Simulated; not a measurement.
# Se8Hg4, a composed functional: a self-consistent calculation at fixed positions

Program: an electronic-structure code (development build), plane waves with its own PAW datasets. The cell is a known structure type with other elements put in, at an estimated volume, with no exact symmetry. It was generated, and needn't be a real material.

## Input

Lengths are in Å, energies in eV and positions fractional. Keys for the starting density, mixing and convergence are left out.

```yaml
crystal:
  lattice:
    - [8.27434766, -0.13328513, -0.00422564]
    - [-0.06664256, 4.18568187, 0.06446091]
    - [-0.00425656, 0.1298715, 8.24663164]
  atoms:
    - { symbol: Se, position: [0.114298, 0.181158, 0.495488] }
    - { symbol: Se, position: [0.380044, 0.672232, 0.49573] }
    - { symbol: Se, position: [0.878671, 0.812305, 0.504076] }
    - { symbol: Se, position: [0.615117, 0.321343, 0.495523] }
    - { symbol: Hg, position: [0.117262, 0.717154, 0.777567] }
    - { symbol: Hg, position: [0.372818, 0.228224, 0.223972] }
    - { symbol: Hg, position: [0.873037, 0.289449, 0.216683] }
    - { symbol: Hg, position: [0.627433, 0.779617, 0.776722] }
    - { symbol: Se, position: [0.118776, 0.74147, 0.136227] }
    - { symbol: Se, position: [0.376071, 0.239887, 0.870079] }
    - { symbol: Se, position: [0.877998, 0.259759, 0.863632] }
    - { symbol: Se, position: [0.614245, 0.760799, 0.136575] }
kpoints:
  mp_grid: { grid: [2, 4, 3], shift: [0.5, 0.0, 0.5] }
magnetization:
  spin_polarized: false
scf:
  occupations: { method: fermi_dirac }
  lower_state_search: "off"
hamiltonian:
  pseudopotentials: { kind: paw }
  xc: { exchange: r2scan, correlation: pbe }
basis:
  ecutwfc: 500
```

## Result

- Free energy: -99120.6846 eV per cell, -8260.0571 eV per atom (its zero depends on the PAW datasets)
- Energy extrapolated to zero smearing: -99120.4784 eV per cell
- Valence electrons: 208
- k-points at the start of the run: 12
- Spin: not polarised

Electrons near each atom are the smooth valence density's integral over a sphere (radii in Å: Se 1.40, Hg 1.40). The spheres may overlap, only waves up to 11 Å⁻¹ are summed, and the values aren't ionic charges.

| Atom | Electrons |
|---|---|
| Se 1 | 14.89 |
| Se 2 | 14.86 |
| Se 3 | 14.89 |
| Se 4 | 14.87 |
| Hg 5 | 18.39 |
| Hg 6 | 18.39 |
| Hg 7 | 18.39 |
| Hg 8 | 18.37 |
| Se 9 | 14.82 |
| Se 10 | 14.79 |
| Se 11 | 14.83 |
| Se 12 | 14.80 |

Long-wave Fourier components of the smooth valence density, as its integral over the cell times exp(-iG·r), in electrons:

| h k l | d, Å | Re | Im |
|---|---|---|---|
| 1 0 0 | 8.271 | 0.66 | 0.54 |
| 0 0 1 | 8.244 | -6.91 | -1.16 |
| 1 0 -1 | 5.840 | 2.21 | -2.06 |
| 1 0 1 | 5.838 | -1.44 | 1.84 |
| 0 1 0 | 4.183 | -3.09 | 0.01 |
| 2 0 0 | 4.136 | 8.30 | 0.39 |
| 0 0 2 | 4.122 | -12.7 | 0.68 |
| 1 -1 0 | 3.781 | 6.46 | -0.51 |
| 0 1 1 | 3.778 | -19.1 | 0.61 |
| 2 0 -1 | 3.697 | -21.9 | 0.67 |
| 2 0 1 | 3.696 | 17.2 | 0.84 |
| 1 0 -2 | 3.689 | -2.44 | 0.36 |
| 1 0 2 | 3.689 | 0.65 | -2.07 |
| 1 1 0 | 3.685 | 4.01 | 0.81 |

This state isn't known to be the ground state.
